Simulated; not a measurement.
# Ge2Au2La2, revPBE: a self-consistent calculation at fixed positions

Program: an electronic-structure code (development build), plane waves with its own PAW datasets. The cell is a known structure type with other elements put in, at an estimated volume, with no exact symmetry. It was generated, and needn't be a real material.

## Input

Lengths are in Å, energies in eV and positions fractional. Keys for the starting density, mixing and convergence are left out.

```yaml
crystal:
  lattice:
    - [2.24467137, 3.89268212, -0.05543312]
    - [-2.19512584, 3.86407656, -0.00282871]
    - [-0.09112582, -0.05826877, 7.6508712]
  atoms:
    - { symbol: Ge, position: [0.289381, 0.320851, 0.46291] }
    - { symbol: Ge, position: [0.721499, 0.598529, 0.981598] }
    - { symbol: Au, position: [0.343314, 0.325098, 0.01837] }
    - { symbol: Au, position: [0.734013, 0.629539, 0.509303] }
    - { symbol: La, position: [0.977923, 0.021266, 0.261559] }
    - { symbol: La, position: [0.044868, 0.003182, 0.744208] }
kpoints:
  mp_grid: { grid: [5, 5, 3], shift: [0.0, 0.0, 0.5] }
magnetization:
  spin_polarized: false
scf:
  occupations: { method: fermi_dirac, width: 0.0319 }
hamiltonian:
  pseudopotentials: { kind: paw }
  xc: revpbe
basis:
  ecutwfc: 420
```

## Result

- Free energy: -47434.0777 eV per cell, -7905.6796 eV per atom (its zero depends on the PAW datasets)
- Energy extrapolated to zero smearing: -47434.0755 eV per cell
- Valence electrons: 88
- k-points at the start of the run: 38
- Spin: not polarised

Electrons near each atom are the smooth valence density's integral over a sphere (radii in Å: Ge 1.40, Au 1.40, La 1.40). The spheres may overlap, only waves up to 11 Å⁻¹ are summed, and the values aren't ionic charges.

| Atom | Electrons |
|---|---|
| Ge 1 | 13.47 |
| Ge 2 | 13.19 |
| Au 3 | 18.03 |
| Au 4 | 18.18 |
| La 5 | 8.34 |
| La 6 | 8.27 |

Long-wave Fourier components of the smooth valence density, as the integral over the cell of the density times exp(-iG·r), in electrons:

| h k l | d, Å | Re | Im |
|---|---|---|---|
| 0 0 1 | 7.649 | -0.80 | -2.51 |
| 1 1 0 | 3.878 | -18.1 | -3.03 |
| 1 0 0 | 3.873 | -2.67 | 1.63 |
| 0 1 0 | 3.832 | -18.4 | -6.76 |
| 0 0 2 | 3.824 | 36.5 | 3.09 |
| 1 0 -1 | 3.495 | -2.30 | -4.75 |
| 1 1 -1 | 3.480 | -1.08 | 4.01 |
| 0 1 1 | 3.444 | -6.95 | -5.52 |
| 1 1 1 | 3.438 | 11.1 | 6.67 |
| 1 0 1 | 3.417 | -9.29 | -2.65 |
| 0 1 -1 | 3.408 | 3.81 | -5.90 |
| 1 0 -2 | 2.760 | -18.1 | 2.89 |
| 1 1 -2 | 2.743 | -29.1 | 1.01 |
| 0 1 2 | 2.725 | -28.0 | -4.59 |

This state isn't known to be the ground state.
